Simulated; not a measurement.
# Al2HgSe4, a composed functional: a self-consistent calculation at fixed positions

Program: an electronic-structure code (development build), plane waves with its own PAW datasets. The cell is strained, with displaced atoms. It was generated, and needn't be a real material.

## Input

Lengths are in Å, energies in eV and positions fractional. Keys for the starting density, mixing and convergence are left out.

```yaml
crystal:
  lattice:
    - [-0.00153, 5.614741, 0.001593]
    - [5.615638, -0.00153, 0.003803]
    - [2.803476, 2.805106, -5.278632]
  atoms:
    - { symbol: Al, position: [0.774644, 0.263847, 0.505518] }
    - { symbol: Hg, position: [0.998754, 0.011354, 0.987294] }
    - { symbol: Se, position: [0.378743, 0.398228, 0.715346] }
    - { symbol: Se, position: [0.568247, 0.117124, 0.267565] }
    - { symbol: Se, position: [0.852314, 0.892124, 0.719831] }
    - { symbol: Se, position: [0.156255, 0.673925, 0.238562] }
    - { symbol: Al, position: [0.5301, 0.47243, 0.988377] }
kpoints:
  mp_grid: { grid: [4, 4, 4], shift: [0.0, 0.0, 0.0] }
magnetization:
  spin_polarized: false
scf:
  occupations: { method: methfessel_paxton, width: 0.1265 }
  lower_state_search: "off"
hamiltonian:
  pseudopotentials: { kind: paw }
  xc:
    exchange: { pbe: { weight: 1.0, kappa: 1.126, mu: 0.2138 } }
    correlation: pbe
basis:
  ecutwfc: 420
```

## Result

- Free energy: -36768.9929 eV per cell, -5252.7133 eV per atom (its zero depends on the PAW datasets)
- Energy extrapolated to zero smearing: -36768.9929 eV per cell
- Valence electrons: 90
- k-points at the start of the run: 36
- Spin: not polarised

Electrons near each atom are the smooth valence density's integral over a sphere (radii in Å: Al 1.40, Hg 1.40, Se 1.40). The spheres may overlap, only waves up to 11 Å⁻¹ are summed, and the values aren't ionic charges.

| Atom | Electrons |
|---|---|
| Al 1 | 2.37 |
| Hg 2 | 18.87 |
| Se 3 | 15.24 |
| Se 4 | 15.21 |
| Se 5 | 15.35 |
| Se 6 | 15.15 |
| Al 7 | 2.38 |

Long-wave Fourier components of the smooth valence density, as its integral over the cell times exp(-iG·r), in electrons:

| h k l | d, Å | Re | Im |
|---|---|---|---|
| 0 0 1 | 5.281 | 10.6 | 1.06 |
| 0 1 0 | 4.961 | 18.4 | 0.45 |
| 1 0 0 | 4.959 | 8.64 | -2.29 |
| 1 0 1 | 4.957 | 9.90 | 1.82 |
| 0 1 1 | 4.956 | 16.5 | -0.73 |
| 1 -1 0 | 3.972 | 15.0 | 0.31 |
| 1 1 1 | 3.970 | 13.6 | -4.41 |
| 1 1 0 | 3.175 | 16.7 | 41.9 |
| 1 -1 1 | 3.175 | 1.06 | 45.0 |
| 1 -1 -1 | 3.173 | 18.8 | -44.4 |
| 1 1 2 | 3.171 | 19.8 | -41.9 |
| 0 1 -1 | 2.985 | 8.96 | 3.11 |
| 1 0 -1 | 2.984 | 19.6 | -4.81 |
| 1 0 2 | 2.982 | 14.6 | 3.57 |

This state isn't known to be the ground state.
